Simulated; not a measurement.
# Al4Eu2, PBE: a self-consistent calculation at fixed positions

Program: an electronic-structure code (development build), plane waves with its own PAW datasets. The cell is strained, with displaced atoms. It was generated, and needn't be a real material.

## Input

Lengths are in Å, energies in eV and positions fractional. Keys for the starting density, mixing and convergence are left out.

```yaml
crystal:
  lattice:
    - [0.030631, 4.176571, 4.220238]
    - [4.230041, 0.056983, 4.193885]
    - [4.222497, 4.142675, 0.064527]
  atoms:
    - { symbol: Al, position: [0.636964, 0.596276, 0.650152] }
    - { symbol: Al, position: [0.142908, 0.628726, 0.584273] }
    - { symbol: Al, position: [0.577966, 0.685715, 0.126544] }
    - { symbol: Al, position: [0.632384, 0.150687, 0.657561] }
    - { symbol: Eu, position: [0.034405, 0.013448, 0.977354] }
    - { symbol: Eu, position: [0.201041, 0.261058, 0.277616] }
kpoints:
  mp_grid: { grid: [4, 4, 4], shift: [0.0, 0.0, 0.0] }
magnetization:
  spin_polarized: false
scf:
  occupations: { method: fermi_dirac }
  lower_state_search: "off"
hamiltonian:
  pseudopotentials: { kind: paw }
  xc: pbe
basis:
  ecutwfc: 420
```

## Result

- Free energy: -19671.7989 eV per cell, -3278.6332 eV per atom (its zero depends on the PAW datasets)
- Energy extrapolated to zero smearing: -19670.9684 eV per cell
- Valence electrons: 46
- k-points at the start of the run: 36
- Spin: not polarised

Electrons near each atom are the smooth valence density's integral over a sphere (radii in Å: Al 1.40, Eu 1.40). The spheres may overlap, only waves up to 11 Å⁻¹ are summed, and the values aren't ionic charges.

| Atom | Electrons |
|---|---|
| Al 1 | 1.94 |
| Al 2 | 1.96 |
| Al 3 | 1.96 |
| Al 4 | 1.98 |
| Eu 5 | 14.75 |
| Eu 6 | 14.75 |

Long-wave Fourier components of the smooth valence density, as its integral over the cell times exp(-iG·r), in electrons:

| h k l | d, Å | Re | Im |
|---|---|---|---|
| 1 1 1 | 4.876 | 9.56 | 9.24 |
| 1 0 0 | 4.829 | 14.3 | -13.5 |
| 0 1 0 | 4.787 | 10.0 | -11.9 |
| 0 0 1 | 4.776 | 8.58 | -8.69 |
| 0 1 1 | 4.211 | 1.74 | 3.53 |
| 1 1 0 | 4.174 | 0.30 | -6.59 |
| 1 0 1 | 4.130 | -1.18 | -2.53 |
| 1 2 1 | 2.978 | 18.8 | -2.31 |
| 2 1 1 | 2.969 | 17.5 | -0.04 |
| 1 1 2 | 2.957 | 18.7 | -1.14 |
| 1 0 -1 | 2.951 | 17.2 | 1.16 |
| 1 -1 0 | 2.941 | 17.9 | 2.40 |
| 0 1 -1 | 2.904 | 18.3 | -0.93 |
| 1 2 2 | 2.548 | 6.71 | -9.23 |

This state isn't known to be the ground state.
